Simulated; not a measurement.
# H8Sm4, a composed functional: a self-consistent calculation at fixed positions

Program: an electronic-structure code (development build), plane waves with its own PAW datasets. The cell is a known structure type with other elements put in, then strained and with its atoms displaced. It was generated, and needn't be a real material.

## Input

Lengths are in Å, energies in eV and positions fractional. Keys for the starting density, mixing and convergence are left out.

```yaml
crystal:
  lattice:
    - [6.536492, 0.022948, 0.091052]
    - [0.013919, 3.822399, -0.061376]
    - [0.104886, -0.116565, 7.250754]
  atoms:
    - { symbol: H, position: [0.026247, 0.199272, 0.734867] }
    - { symbol: H, position: [0.460841, 0.778833, 0.243713] }
    - { symbol: H, position: [0.54091, 0.291932, 0.782244] }
    - { symbol: H, position: [0.012498, 0.796868, 0.244326] }
    - { symbol: Sm, position: [0.246259, 0.288834, 0.123057] }
    - { symbol: Sm, position: [0.259851, 0.751934, 0.596486] }
    - { symbol: Sm, position: [0.725451, 0.1225, 0.373871] }
    - { symbol: Sm, position: [0.714868, 0.711548, 0.891722] }
    - { symbol: H, position: [0.234315, 0.254859, 0.426572] }
    - { symbol: H, position: [0.273879, 0.716831, 0.944739] }
    - { symbol: H, position: [0.726943, 0.330525, 0.072162] }
    - { symbol: H, position: [0.743241, 0.718427, 0.593667] }
kpoints:
  mp_grid: { grid: [3, 5, 3], shift: [0.0, 0.0, 0.5] }
magnetization:
  spin_polarized: false
scf:
  occupations: { method: fermi_dirac, width: 0.0475 }
  lower_state_search: "off"
hamiltonian:
  pseudopotentials: { kind: paw }
  xc: { exchange: { slater: 0.61, rpbe: 0.39 }, correlation: vwn5 }
basis:
  ecutwfc: 420
```

## Result

- Free energy: -32743.1200 eV per cell, -2728.5933 eV per atom (its zero depends on the PAW datasets)
- Energy extrapolated to zero smearing: -32742.5595 eV per cell
- Valence electrons: 72
- k-points at the start of the run: 23
- Spin: not polarised

Electrons near each atom are the smooth valence density's integral over a sphere (radii in Å: H 0.66, Sm 1.40). The spheres may overlap, only waves up to 11 Å⁻¹ are summed, and the values aren't ionic charges.

| Atom | Electrons |
|---|---|
| H 1 | 0.59 |
| H 2 | 0.62 |
| H 3 | 0.63 |
| H 4 | 0.61 |
| Sm 5 | 13.68 |
| Sm 6 | 13.65 |
| Sm 7 | 13.67 |
| Sm 8 | 13.74 |
| H 9 | 0.68 |
| H 10 | 0.66 |
| H 11 | 0.68 |
| H 12 | 0.66 |

Long-wave Fourier components of the smooth valence density, as the integral over the cell of the density times exp(-iG·r), in electrons:

| h k l | d, Å | Re | Im |
|---|---|---|---|
| 0 0 1 | 7.246 | -0.14 | -3.00 |
| 1 0 0 | 6.534 | -5.82 | -0.69 |
| 1 0 1 | 4.923 | -1.65 | 1.14 |
| 1 0 -1 | 4.785 | 0.60 | 3.15 |
| 0 1 0 | 3.821 | 2.31 | 3.29 |
| 0 0 2 | 3.623 | 4.58 | 0.23 |
| 0 1 -1 | 3.426 | 12.3 | 2.56 |
| 0 1 1 | 3.336 | -29.6 | -7.46 |
| 1 1 0 | 3.310 | -1.92 | 4.27 |
| 1 -1 0 | 3.287 | 2.04 | 8.10 |
| 2 0 0 | 3.267 | -36.5 | -6.86 |
| 1 0 2 | 3.208 | -34.2 | -5.29 |
| 1 0 -2 | 3.131 | 31.9 | 1.61 |
| 1 -1 1 | 3.042 | 27.5 | -2.73 |

This state isn't known to be the ground state. Spin polarisation was switched off, and a magnetic state may lie much lower.
